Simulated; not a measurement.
# CZrBi4MnS7, a composed functional: a self-consistent calculation at fixed positions

Program: an electronic-structure code (development build), plane waves with its own PAW datasets. The cell is a stack of two films. It was generated, and needn't be a real material.

## Input

Lengths are in Å, energies in eV and positions fractional. Keys for the starting density, mixing and convergence are left out.

```yaml
crystal:
  lattice:
    - [3.759798, 0.033247, 0.046923]
    - [-1.825335, 6.158283, -0.084086]
    - [0.190148, -0.149695, 15.091839]
  atoms:
    - { symbol: C, position: [0.081582, 0.012531, 0.060452] }
    - { symbol: Zr, position: [0.439757, 0.739333, 0.020906] }
    - { symbol: Bi, position: [0.073757, 0.247616, 0.126066] }
    - { symbol: Bi, position: [0.045075, 0.161621, 0.898323] }
    - { symbol: Bi, position: [0.303089, 0.754495, 0.373406] }
    - { symbol: Bi, position: [0.754565, 0.630521, 0.663768] }
    - { symbol: Mn, position: [0.03003, 0.208927, 0.51624] }
    - { symbol: S, position: [0.963577, 0.05945, 0.334583] }
    - { symbol: S, position: [0.108175, 0.357767, 0.690094] }
    - { symbol: S, position: [0.381845, 0.887538, 0.834577] }
    - { symbol: S, position: [0.697602, 0.521499, 0.193776] }
    - { symbol: S, position: [0.403723, 0.932322, 0.556613] }
    - { symbol: S, position: [0.671098, 0.473623, 0.464274] }
    - { symbol: S, position: [0.653237, 0.443206, 0.965027] }
kpoints:
  mp_grid: { grid: [5, 3, 2], shift: [0.5, 0.0, 0.0] }
magnetization:
  spin_polarized: false
scf:
  occupations: { method: fermi_dirac }
  lower_state_search: "off"
hamiltonian:
  pseudopotentials: { kind: paw }
  xc:
    exchange: { pbe: { weight: 1.0, kappa: 0.736, mu: 0.1197 } }
    correlation: pbe
basis:
  ecutwfc: 420
```

## Result

- Free energy: -63260.4803 eV per cell, -4518.6057 eV per atom (its zero depends on the PAW datasets)
- Energy extrapolated to zero smearing: -63260.2487 eV per cell
- Valence electrons: 133
- k-points at the start of the run: 16
- Spin: not polarised

Electrons near each atom are the smooth valence density's integral over a sphere (radii in Å: C 1.06, Zr 1.40, Bi 1.40, Mn 1.40, S 1.32). The spheres may overlap, only waves up to 11 Å⁻¹ are summed, and the values aren't ionic charges.

| Atom | Electrons |
|---|---|
| C 1 | 3.89 |
| Zr 2 | 9.78 |
| Bi 3 | 13.24 |
| Bi 4 | 12.72 |
| Bi 5 | 12.59 |
| Bi 6 | 12.66 |
| Mn 7 | 13.93 |
| S 8 | 5.10 |
| S 9 | 5.25 |
| S 10 | 5.19 |
| S 11 | 5.10 |
| S 12 | 5.11 |
| S 13 | 5.13 |
| S 14 | 5.41 |

Long-wave Fourier components of the smooth valence density, as its integral over the cell times exp(-iG·r), in electrons:

| h k l | d, Å | Re | Im |
|---|---|---|---|
| 0 0 1 | 15.086 | -0.92 | 0.83 |
| 0 0 2 | 7.543 | 24.1 | -3.83 |
| 0 1 0 | 6.173 | 0.38 | -7.43 |
| 0 1 -1 | 5.754 | 3.32 | -4.72 |
| 0 1 1 | 5.674 | 3.97 | -8.41 |
| 0 0 3 | 5.029 | 2.88 | -2.73 |
| 0 1 -2 | 4.825 | 14.8 | -24.5 |
| 0 1 2 | 4.731 | 0.05 | 4.81 |
| 0 1 -3 | 3.938 | -21.2 | 29.1 |
| 0 1 3 | 3.861 | 0.79 | 38.4 |
| 0 0 4 | 3.772 | -13.4 | 4.91 |
| 1 0 0 | 3.614 | 17.6 | -8.89 |
| 1 -1 0 | 3.578 | 13.8 | 21.4 |
| 1 0 1 | 3.529 | -10.1 | -3.00 |

This state isn't known to be the ground state.
